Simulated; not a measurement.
# Ga2Cs2F6, r2SCAN: a self-consistent calculation at fixed positions

Program: an electronic-structure code (development build), plane waves with its own PAW datasets. The cell is a known structure type with other elements put in, then strained and with its atoms displaced. It was generated, and needn't be a real material.

## Input

Lengths are in Å, energies in eV and positions fractional. Keys for the starting density, mixing and convergence are left out.

```yaml
crystal:
  lattice:
    - [3.234288, 5.618217, 0.092419]
    - [-3.238933, 5.620898, -0.038953]
    - [0.106922, 0.025123, 5.356934]
  atoms:
    - { symbol: Ga, position: [0.042254, 0.984303, 0.48449] }
    - { symbol: Cs, position: [0.338197, 0.293499, 0.271505] }
    - { symbol: Cs, position: [0.635468, 0.681518, 0.755896] }
    - { symbol: F, position: [0.155989, 0.158057, 0.813769] }
    - { symbol: F, position: [0.721063, 0.125726, 0.767432] }
    - { symbol: F, position: [0.164549, 0.692887, 0.808169] }
    - { symbol: F, position: [0.296017, 0.851803, 0.266179] }
    - { symbol: F, position: [0.887893, 0.819419, 0.22125] }
    - { symbol: F, position: [0.886089, 0.289234, 0.250778] }
    - { symbol: Ga, position: [0.012668, 0.971369, 0.999837] }
kpoints:
  mp_grid: { grid: [3, 3, 4], shift: [0.5, 0.0, 0.5] }
magnetization:
  spin_polarized: false
scf:
  occupations: { method: fermi_dirac }
  lower_state_search: "off"
hamiltonian:
  pseudopotentials: { kind: paw }
  xc: r2scan
basis:
  ecutwfc: 500
```

## Result

- Free energy: -23817.9044 eV per cell, -2381.7904 eV per atom (its zero depends on the PAW datasets)
- Energy extrapolated to zero smearing: -23817.9033 eV per cell
- Valence electrons: 86
- k-points at the start of the run: 18
- Spin: not polarised

Electrons near each atom are the smooth valence density's integral over a sphere (radii in Å: Ga 1.40, Cs 1.40, F 0.96). The spheres may overlap, only waves up to 11 Å⁻¹ are summed, and the values aren't ionic charges.

| Atom | Electrons |
|---|---|
| Ga 1 | 12.37 |
| Cs 2 | 6.68 |
| Cs 3 | 6.69 |
| F 4 | 6.69 |
| F 5 | 6.69 |
| F 6 | 6.74 |
| F 7 | 6.78 |
| F 8 | 6.72 |
| F 9 | 6.70 |
| Ga 10 | 12.38 |

Long-wave Fourier components of the smooth valence density, as its integral over the cell times exp(-iG·r), in electrons:

| h k l | d, Å | Re | Im |
|---|---|---|---|
| 1 1 0 | 5.619 | 26.1 | -2.15 |
| 0 1 0 | 5.609 | 29.1 | 3.50 |
| 1 0 0 | 5.604 | 28.8 | -6.81 |
| 0 0 1 | 5.354 | 5.44 | -1.74 |
| 1 0 1 | 3.950 | 1.94 | -3.52 |
| 0 1 -1 | 3.933 | 1.19 | 2.48 |
| 1 1 1 | 3.894 | -1.19 | 4.01 |
| 1 1 -1 | 3.858 | 1.99 | 3.38 |
| 0 1 1 | 3.816 | 0.86 | 0.75 |
| 1 0 -1 | 3.797 | 5.18 | 4.51 |
| 1 2 0 | 3.244 | 13.9 | 5.03 |
| 2 1 0 | 3.240 | 14.5 | -2.45 |
| 1 -1 0 | 3.235 | 14.8 | -4.48 |
| 1 -1 1 | 2.819 | -3.81 | 0.26 |

This state isn't known to be the ground state.
